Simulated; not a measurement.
# BPd3Nd, a composed functional: a self-consistent calculation at fixed positions

Program: an electronic-structure code (development build), plane waves with its own PAW datasets. The cell matches entry 1511260 of the Crystallography Open Database, at 1.015 times its volume per atom.

## Input

Lengths are in Å, energies in eV and positions fractional. Keys for the starting density, mixing and convergence are left out.

```yaml
crystal:
  lattice:
    - [4.207655, 0.0, 0.0]
    - [0.0, 4.207655, 0.0]
    - [0.0, 0.0, 4.207655]
  atoms:
    - { symbol: B, position: [0.5, 0.5, 0.5] }
    - { symbol: Pd, position: [0.0, 0.5, 0.5] }
    - { symbol: Pd, position: [0.5, 0.0, 0.5] }
    - { symbol: Pd, position: [0.5, 0.5, 0.0] }
    - { symbol: Nd, position: [0.0, 0.0, 0.0] }
kpoints:
  mp_grid: { grid: [3, 3, 3], shift: [0, 0, 0] }
magnetization:
  spin_polarized: false
scf:
  occupations: { method: gaussian, width: 0.1911 }
hamiltonian:
  pseudopotentials: { kind: paw }
  xc:
    exchange: pbe
    correlation: pbe
    exx: { coeff: 0.424, omega: 0.229 }
basis:
  ecutwfc: 420
```

## Result

The hybrid ran on the mesh above. Its free energy and density were then corrected to a 4×4×4 mesh, by adding the change that a PBE run showed between the two meshes.

- Free energy: -28421.9447 eV per cell, -5684.3889 eV per atom (its zero depends on the PAW datasets)
- Valence electrons: 71
- Spin: not polarised

Electrons near each atom are the smooth valence density's integral over a sphere (radii in Å: B 1.15, Pd 1.40, Nd 1.40). The spheres may overlap, only waves up to 11 Å⁻¹ are summed, and the values aren't ionic charges.

| Atom | Electrons |
|---|---|
| B 1 | 3.23 |
| Pd 2 | 17.71 |
| Pd 3 | 17.70 |
| Pd 4 | 17.69 |
| Nd 5 | 11.61 |

Long-wave Fourier components of the smooth valence density, as its integral over the cell times exp(-iG·r), in electrons:

| h k l | d, Å | Re | Im |
|---|---|---|---|
| 0 0 1 | 4.208 | -7.18 | 0.00 |
| 0 1 0 | 4.208 | -7.17 | 0.00 |
| 1 0 0 | 4.208 | -7.17 | 0.00 |
| 0 1 1 | 2.975 | -3.83 | 0.00 |
| 0 1 -1 | 2.975 | -3.85 | 0.00 |
| 1 0 1 | 2.975 | -3.87 | 0.00 |
| 1 0 -1 | 2.975 | -3.87 | 0.00 |
| 1 1 0 | 2.975 | -3.87 | 0.00 |
| 1 -1 0 | 2.975 | -3.87 | 0.00 |
| 1 1 1 | 2.429 | 32.6 | 0.00 |
| 1 1 -1 | 2.429 | 32.6 | 0.00 |
| 1 -1 1 | 2.429 | 32.6 | 0.00 |
| 1 -1 -1 | 2.429 | 32.6 | 0.00 |
| 0 0 2 | 2.104 | 28.1 | 0.00 |

This state isn't known to be the ground state.
